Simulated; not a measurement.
# Ba2YbO6, a composed functional: a self-consistent calculation at fixed positions

Program: an electronic-structure code (development build), plane waves with its own PAW datasets. The cell is a crystal's, with a point defect. It was generated, and needn't be a real material.

## Input

Lengths are in Å, energies in eV and positions fractional. Keys for the starting density, mixing and convergence are left out.

```yaml
crystal:
  lattice:
    - [-0.009523, 4.102535, 4.12226]
    - [4.112403, -0.004804, 4.117541]
    - [4.124641, 4.110054, -0.017041]
  atoms:
    - { symbol: Ba, position: [0.243348, 0.249861, 0.263448] }
    - { symbol: Ba, position: [0.714739, 0.778474, 0.750543] }
    - { symbol: Yb, position: [0.515232, 0.502215, 0.49922] }
    - { symbol: O, position: [0.760556, 0.228294, 0.254307] }
    - { symbol: O, position: [0.233658, 0.759118, 0.234683] }
    - { symbol: O, position: [0.227911, 0.764757, 0.779489] }
    - { symbol: O, position: [0.76622, 0.23304, 0.76054] }
    - { symbol: O, position: [0.244883, 0.233, 0.758491] }
    - { symbol: O, position: [0.779194, 0.763708, 0.227093] }
kpoints:
  mp_grid: { grid: [4, 4, 4], shift: [0.0, 0.0, 0.0] }
magnetization:
  spin_polarized: false
scf:
  occupations: { method: fermi_dirac }
  lower_state_search: "off"
hamiltonian:
  pseudopotentials: { kind: paw }
  xc: { exchange: { slater: 0.57, b88: 0.43 }, correlation: lda }
basis:
  ecutwfc: 420
```

## Result

- Free energy: -28876.1483 eV per cell, -3208.4609 eV per atom (its zero depends on the PAW datasets)
- Energy extrapolated to zero smearing: -28875.9289 eV per cell
- Valence electrons: 80
- k-points at the start of the run: 36
- Spin: not polarised

Electrons near each atom are the smooth valence density's integral over a sphere (radii in Å: Ba 1.40, Yb 1.40, O 0.95). The spheres may overlap, only waves up to 11 Å⁻¹ are summed, and the values aren't ionic charges.

| Atom | Electrons |
|---|---|
| Ba 1 | 7.37 |
| Ba 2 | 7.39 |
| Yb 3 | 22.47 |
| O 4 | 5.43 |
| O 5 | 5.39 |
| O 6 | 5.40 |
| O 7 | 5.44 |
| O 8 | 5.41 |
| O 9 | 5.42 |

Long-wave Fourier components of the smooth valence density, as its integral over the cell times exp(-iG·r), in electrons:

| h k l | d, Å | Re | Im |
|---|---|---|---|
| 0 0 1 | 4.772 | -17.7 | -0.09 |
| 1 0 0 | 4.760 | -17.6 | 1.75 |
| 0 1 0 | 4.753 | -15.7 | 0.19 |
| 1 1 1 | 4.745 | -16.1 | 2.04 |
| 1 1 0 | 4.128 | 18.7 | -1.02 |
| 0 1 1 | 4.123 | 18.9 | 3.11 |
| 1 0 1 | 4.109 | 18.8 | -3.86 |
| 1 0 -1 | 2.925 | 14.2 | -0.79 |
| 0 1 -1 | 2.917 | 14.0 | 0.72 |
| 1 1 2 | 2.911 | 14.1 | -0.83 |
| 1 2 1 | 2.910 | 14.0 | -1.64 |
| 1 -1 0 | 2.909 | 13.8 | -0.56 |
| 2 1 1 | 2.908 | 13.8 | -2.00 |
| 1 1 -1 | 2.494 | -15.4 | 1.97 |

This state isn't known to be the ground state.
